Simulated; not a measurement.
# Cs2Pt2La2S5O, a composed functional: a self-consistent calculation at fixed positions

Program: an electronic-structure code (development build), plane waves with its own PAW datasets. The cell is a crystal's, with a point defect. It was generated, and needn't be a real material.

## Input

Lengths are in Å, energies in eV and positions fractional. Keys for the starting density, mixing and convergence are left out.

```yaml
crystal:
  lattice:
    - [4.014083, 0.033964, 0.042631]
    - [1.943958, -7.495344, -0.008012]
    - [-0.109183, -0.04044, -10.482597]
  atoms:
    - { symbol: Cs, position: [0.773076, 0.523666, 0.738232] }
    - { symbol: Cs, position: [0.265621, 0.486574, 0.227681] }
    - { symbol: Pt, position: [0.451096, 0.084032, 0.759917] }
    - { symbol: Pt, position: [0.454279, 0.928103, 0.248953] }
    - { symbol: La, position: [0.028514, 0.02327, 0.015427] }
    - { symbol: La, position: [0.006367, 0.004456, 0.505221] }
    - { symbol: S, position: [0.102162, 0.866425, 0.737101] }
    - { symbol: S, position: [0.961652, 0.117698, 0.23599] }
    - { symbol: O, position: [0.345482, 0.243463, 0.957526] }
    - { symbol: S, position: [0.636033, 0.766631, 0.450802] }
    - { symbol: S, position: [0.629184, 0.738483, 0.028133] }
    - { symbol: S, position: [0.37234, 0.255353, 0.527494] }
kpoints:
  mp_grid: { grid: [5, 3, 2], shift: [0.5, 0.0, 0.0] }
magnetization:
  spin_polarized: false
scf:
  occupations: { method: fermi_dirac }
  lower_state_search: "off"
hamiltonian:
  pseudopotentials: { kind: paw }
  xc: { exchange: r2scan, correlation: pbesol }
total_charge: 1
basis:
  ecutwfc: 500
```

## Result

- Free energy: -54173.3094 eV per cell, -4514.4424 eV per atom (its zero depends on the PAW datasets)
- Energy extrapolated to zero smearing: -54173.1186 eV per cell
- Valence electrons: 111
- k-points at the start of the run: 16
- Spin: not polarised

Electrons near each atom are the smooth valence density's integral over a sphere (radii in Å: Cs 1.40, Pt 1.40, La 1.40, S 1.32, O 0.95). The spheres may overlap, only waves up to 11 Å⁻¹ are summed, and the values aren't ionic charges.

| Atom | Electrons |
|---|---|
| Cs 1 | 6.68 |
| Cs 2 | 6.69 |
| Pt 3 | 16.63 |
| Pt 4 | 17.00 |
| La 5 | 8.29 |
| La 6 | 8.31 |
| S 7 | 5.31 |
| S 8 | 5.69 |
| O 9 | 5.46 |
| S 10 | 5.36 |
| S 11 | 5.19 |
| S 12 | 5.27 |

Long-wave Fourier components of the smooth valence density, as its integral over the cell times exp(-iG·r), in electrons:

| h k l | d, Å | Re | Im |
|---|---|---|---|
| 0 0 1 | 10.481 | 2.05 | -0.78 |
| 0 1 0 | 7.511 | 40.0 | -2.34 |
| 0 1 1 | 6.127 | 10.8 | -4.02 |
| 0 1 -1 | 6.084 | -11.0 | -0.99 |
| 0 0 2 | 5.240 | -18.2 | -2.09 |
| 0 1 2 | 4.313 | -6.33 | -0.82 |
| 0 1 -2 | 4.283 | -8.58 | -3.42 |
| 1 0 0 | 3.893 | -17.5 | -11.9 |
| 1 1 0 | 3.861 | -18.2 | -8.51 |
| 0 2 0 | 3.756 | 17.7 | -3.40 |
| 1 0 -1 | 3.676 | 1.01 | -3.42 |
| 1 1 -1 | 3.645 | 5.48 | 3.44 |
| 1 0 1 | 3.623 | -3.88 | -3.09 |
| 1 1 1 | 3.602 | -10.1 | -5.44 |

This state isn't known to be the ground state.
